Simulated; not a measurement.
# Cl, a composed functional: a self-consistent calculation at fixed positions

Program: an electronic-structure code (development build), plane waves with its own PAW datasets. The system is an isolated atom, molecule or cluster in a periodic box.

## Input

Lengths are in Å, energies in eV and positions fractional. Keys for the starting density, mixing and convergence are left out.

```yaml
crystal:
  lattice:
    - [9.565541, 0.0, 0.0]
    - [0.0, 10.724027, 0.0]
    - [0.0, 0.0, 11.718475]
  atoms:
    - { symbol: Cl, position: [0.52655, 0.582705, 0.373338] }
kpoints:
  mp_grid: { grid: [1, 1, 1], shift: [0.0, 0.0, 0.0] }
magnetization:
  spin_polarized: false
scf:
  occupations: { method: fermi_dirac }
  lower_state_search: "off"
hamiltonian:
  pseudopotentials: { kind: paw }
  xc: { exchange: rpbe, correlation: lyp }
basis:
  ecutwfc: 420
```

## Result

- Free energy: -1083.3204 eV per cell, -1083.3204 eV per atom (its zero depends on the PAW datasets)
- Energy extrapolated to zero smearing: -1083.1853 eV per cell
- Valence electrons: 7
- k-points at the start of the run: 1
- Spin: not polarised

Electrons near each atom are the smooth valence density's integral over a sphere (radii in Å: Cl 1.28). The spheres may overlap, only waves up to 11 Å⁻¹ are summed, and the values aren't ionic charges.

| Atom | Electrons |
|---|---|
| Cl 1 | 5.79 |

Long-wave Fourier components of the smooth valence density, as its integral over the cell times exp(-iG·r), in electrons:

| h k l | d, Å | Re | Im |
|---|---|---|---|
| 0 0 1 | 11.719 | -4.66 | -4.75 |
| 0 1 0 | 10.724 | -5.72 | 3.27 |
| 1 0 0 | 9.566 | -6.40 | 1.08 |
| 0 1 1 | 7.911 | 6.03 | 1.71 |
| 0 1 -1 | 7.911 | 1.58 | -6.07 |
| 1 0 1 | 7.410 | 5.00 | 3.63 |
| 1 0 -1 | 7.410 | 3.53 | -5.07 |
| 1 1 0 | 7.138 | 4.73 | -3.88 |
| 1 -1 0 | 7.138 | 5.74 | 2.11 |
| 1 1 1 | 6.096 | -5.79 | -0.64 |
| 1 1 -1 | 6.096 | -0.52 | 5.80 |
| 1 -1 1 | 6.096 | -2.39 | -5.31 |
| 1 -1 -1 | 6.096 | -5.26 | 2.50 |
| 0 0 2 | 5.859 | -0.12 | 5.74 |

This state isn't known to be the ground state.
